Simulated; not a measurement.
# Te6Se2, a composed functional: a self-consistent calculation at fixed positions

Program: an electronic-structure code (development build), plane waves with its own PAW datasets. The cell is a known structure type with other elements put in, then strained and with its atoms displaced. It was generated, and needn't be a real material.

## Input

Lengths are in Å, energies in eV and positions fractional. Keys for the starting density, mixing and convergence are left out.

```yaml
crystal:
  lattice:
    - [4.288877, -0.015051, 0.037138]
    - [2.189135, -12.686051, -0.046549]
    - [-0.037238, -0.021987, -4.253433]
  atoms:
    - { symbol: Te, position: [0.014559, 0.846116, 0.275844] }
    - { symbol: Te, position: [0.842471, 0.15259, 0.738547] }
    - { symbol: Se, position: [0.090332, 0.659736, 0.737037] }
    - { symbol: Se, position: [0.757351, 0.331715, 0.265858] }
    - { symbol: Te, position: [0.374023, 0.141551, 0.214284] }
    - { symbol: Te, position: [0.464391, 0.857458, 0.768071] }
    - { symbol: Te, position: [0.247271, 0.390925, 0.743762] }
    - { symbol: Te, position: [0.66277, 0.596588, 0.244462] }
kpoints:
  mp_grid: { grid: [4, 2, 4], shift: [0.5, 0.5, 0.0] }
magnetization:
  spin_polarized: false
scf:
  occupations: { method: fermi_dirac }
  lower_state_search: "off"
hamiltonian:
  pseudopotentials: { kind: paw }
  xc: { exchange: { rpw86: 0.25, slater: 0.75 }, correlation: pbesol }
basis:
  ecutwfc: 420
```

## Result

- Free energy: -51841.7557 eV per cell, -6480.2195 eV per atom (its zero depends on the PAW datasets)
- Energy extrapolated to zero smearing: -51841.6320 eV per cell
- Valence electrons: 128
- k-points at the start of the run: 16
- Spin: not polarised

Electrons near each atom are the smooth valence density's integral over a sphere (radii in Å: Te 1.40, Se 1.40). The spheres may overlap, only waves up to 11 Å⁻¹ are summed, and the values aren't ionic charges.

| Atom | Electrons |
|---|---|
| Te 1 | 13.99 |
| Te 2 | 13.99 |
| Se 3 | 14.67 |
| Se 4 | 14.69 |
| Te 5 | 13.98 |
| Te 6 | 13.98 |
| Te 7 | 13.85 |
| Te 8 | 13.84 |

Long-wave Fourier components of the smooth valence density, as its integral over the cell times exp(-iG·r), in electrons:

| h k l | d, Å | Re | Im |
|---|---|---|---|
| 0 1 0 | 12.678 | -3.67 | -1.26 |
| 0 2 0 | 6.339 | -21.4 | -0.25 |
| 0 0 1 | 4.253 | -1.17 | 0.38 |
| 1 1 0 | 4.233 | 5.00 | 3.20 |
| 0 3 0 | 4.226 | -9.86 | 2.58 |
| 1 0 0 | 4.223 | 3.86 | 1.95 |
| 0 1 1 | 4.045 | -4.49 | -0.91 |
| 0 1 -1 | 4.019 | 8.66 | -1.27 |
| 1 2 0 | 3.835 | -0.99 | -4.68 |
| 1 -1 0 | 3.813 | -11.2 | -9.96 |
| 0 2 1 | 3.549 | 0.99 | -3.46 |
| 0 2 -1 | 3.515 | 1.28 | -2.36 |
| 1 3 0 | 3.286 | -7.70 | -0.21 |
| 1 -2 0 | 3.263 | -14.3 | -1.18 |

This state isn't known to be the ground state.
